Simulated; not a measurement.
# K2NaGeF6, r2SCAN0: a self-consistent calculation at fixed positions

Program: an electronic-structure code (development build), plane waves with its own PAW datasets. The cell is a known structure type with other elements put in, at an estimated volume. It was generated, and needn't be a real material.

## Input

Lengths are in Å, energies in eV and positions fractional. Keys for the starting density, mixing and convergence are left out.

```yaml
crystal:
  lattice:
    - [0.0, 4.043888, 4.043888]
    - [4.043888, 0.0, 4.043888]
    - [4.043888, 4.043888, 0.0]
  atoms:
    - { symbol: K, position: [0.25, 0.25, 0.25] }
    - { symbol: K, position: [0.75, 0.75, 0.75] }
    - { symbol: Na, position: [0.5, 0.5, 0.5] }
    - { symbol: Ge, position: [0.0, 0.0, 0.0] }
    - { symbol: F, position: [0.7775, 0.2225, 0.2225] }
    - { symbol: F, position: [0.2225, 0.7775, 0.2225] }
    - { symbol: F, position: [0.2225, 0.7775, 0.7775] }
    - { symbol: F, position: [0.7775, 0.2225, 0.7775] }
    - { symbol: F, position: [0.2225, 0.2225, 0.7775] }
    - { symbol: F, position: [0.7775, 0.7775, 0.2225] }
kpoints:
  mp_grid: { grid: [2, 2, 2], shift: [0, 0, 0] }
magnetization:
  spin_polarized: false
scf:
  occupations: { method: fermi_dirac }
hamiltonian:
  pseudopotentials: { kind: paw }
  xc: r2scan0
total_charge: -2
basis:
  ecutwfc: 500
```

## Result

The hybrid ran on the mesh above. Its free energy and density were then corrected to a 4×4×4 mesh, by adding the change that an r2SCAN run showed between the two meshes.

- Free energy: -13715.5287 eV per cell, -1371.5529 eV per atom (its zero depends on the PAW datasets)
- Valence electrons: 85
- k-points at the start of the run: 3
- Spin: not polarised

Electrons near each atom are the smooth valence density's integral over a sphere (radii in Å: K 1.40, Na 1.40, Ge 1.40, F 0.96). The spheres may overlap, only waves up to 11 Å⁻¹ are summed, and the values aren't ionic charges.

| Atom | Electrons |
|---|---|
| K 1 | 7.98 |
| K 2 | 7.98 |
| Na 3 | 8.73 |
| Ge 4 | 15.76 |
| F 5 | 6.88 |
| F 6 | 6.88 |
| F 7 | 6.88 |
| F 8 | 6.88 |
| F 9 | 6.88 |
| F 10 | 6.88 |

Long-wave Fourier components of the smooth valence density, as its integral over the cell times exp(-iG·r), in electrons:

| h k l | d, Å | Re | Im |
|---|---|---|---|
| 0 0 1 | 4.670 | 10.4 | 0.00 |
| 0 1 0 | 4.670 | 10.4 | 0.00 |
| 1 0 0 | 4.670 | 10.4 | 0.00 |
| 1 1 1 | 4.670 | 10.4 | 0.00 |
| 0 1 1 | 4.044 | 19.0 | 0.00 |
| 1 0 1 | 4.044 | 19.0 | 0.00 |
| 1 1 0 | 4.044 | 19.0 | 0.00 |
| 0 1 -1 | 2.860 | 16.0 | 0.00 |
| 1 0 -1 | 2.860 | 16.0 | 0.00 |
| 1 1 2 | 2.860 | 16.0 | 0.00 |
| 1 2 1 | 2.860 | 16.0 | 0.00 |
| 1 -1 0 | 2.860 | 16.0 | 0.00 |
| 2 1 1 | 2.860 | 16.0 | 0.00 |
| 1 1 -1 | 2.439 | 1.00 | 0.00 |

This state isn't known to be the ground state.
